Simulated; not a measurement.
# PrO3Ba, PBEsol +U with spin-orbit coupling: a self-consistent calculation at fixed positions

Program: an electronic-structure code (development build), plane waves with its own PAW datasets. The cell is a known structure type with other elements put in, at an estimated volume. It was generated, and needn't be a real material.

## Input

Lengths are in Å, energies in eV and positions fractional. Keys for the starting density, mixing and convergence are left out.

```yaml
crystal:
  lattice:
    - [4.52134555, 0.0, 0.0]
    - [0.0, 4.52134555, 0.0]
    - [0.0, 0.0, 4.52134555]
  atoms:
    - { symbol: Pr, position: [0.0, 0.0, 0.0] }
    - { symbol: O, position: [0.5, 0.0, 0.0] }
    - { symbol: O, position: [0.0, 0.5, 0.0] }
    - { symbol: O, position: [0.0, 0.0, 0.5] }
    - { symbol: Ba, position: [0.5, 0.5, 0.5] }
kpoints:
  mp_grid: { grid: [4, 4, 4], shift: [0.0, 0.0, 0.0] }
magnetization:
  noncollinear: true
  spin_orbit: true
scf:
  occupations: { method: fermi_dirac }
hamiltonian:
  pseudopotentials: { kind: paw_fr }
  xc: pbesol
  hubbard:
    projectors: all-electron-ortho-atomic
    sites: [{ species: Pr, l: f, u_eff: 3.25 }]
basis:
  ecutwfc: 420
```

## Result

- Free energy: -14403.0095 eV per cell, -2880.6019 eV per atom (its zero depends on the PAW datasets)
- Energy extrapolated to zero smearing: -14402.9625 eV per cell
- Valence electrons: 41
- k-points at the start of the run: 36 (the crystal's symmetry wasn't imposed)
- Spin: spinor wavefunctions, with every site's spin moment under 0.01 μB

Electrons near each atom are the smooth valence density's integral over a sphere (radii in Å: Pr 1.40, O 0.95, Ba 1.40). The spheres may overlap, only waves up to 11 Å⁻¹ are summed, and the values aren't ionic charges.

| Atom | Electrons |
|---|---|
| Pr 1 | 10.60 |
| O 2 | 5.59 |
| O 3 | 5.59 |
| O 4 | 5.60 |
| Ba 5 | 7.28 |

Eigenvalues of the Hubbard occupation matrices (spin and orbital together):

- Pr 1 4f: 0.01 0.01 0.03 0.03 0.03 0.03 0.06 0.06 0.09 0.09 0.11 0.11 0.63 0.63

Long-wave Fourier components of the smooth valence density, as its integral over the cell times exp(-iG·r), in electrons:

| h k l | d, Å | Re | Im |
|---|---|---|---|
| 0 0 1 | 4.521 | 8.09 | 0.00 |
| 0 1 0 | 4.521 | 8.11 | 0.00 |
| 1 0 0 | 4.521 | 8.11 | 0.00 |
| 0 1 1 | 3.197 | 5.10 | 0.00 |
| 0 1 -1 | 3.197 | 5.10 | 0.00 |
| 1 0 1 | 3.197 | 5.10 | 0.00 |
| 1 0 -1 | 3.197 | 5.10 | 0.00 |
| 1 1 0 | 3.197 | 5.12 | 0.00 |
| 1 -1 0 | 3.197 | 5.12 | 0.00 |
| 1 1 1 | 2.610 | -10.3 | 0.00 |
| 1 1 -1 | 2.610 | -10.3 | 0.00 |
| 1 -1 1 | 2.610 | -10.3 | 0.00 |
| 1 -1 -1 | 2.610 | -10.3 | 0.00 |
| 0 0 2 | 2.261 | 15.5 | 0.00 |

A later search on this cell and these settings reached a lower state, so the state above isn't the ground state. An open f shell has many self-consistent states, and a run often ends in a higher one.
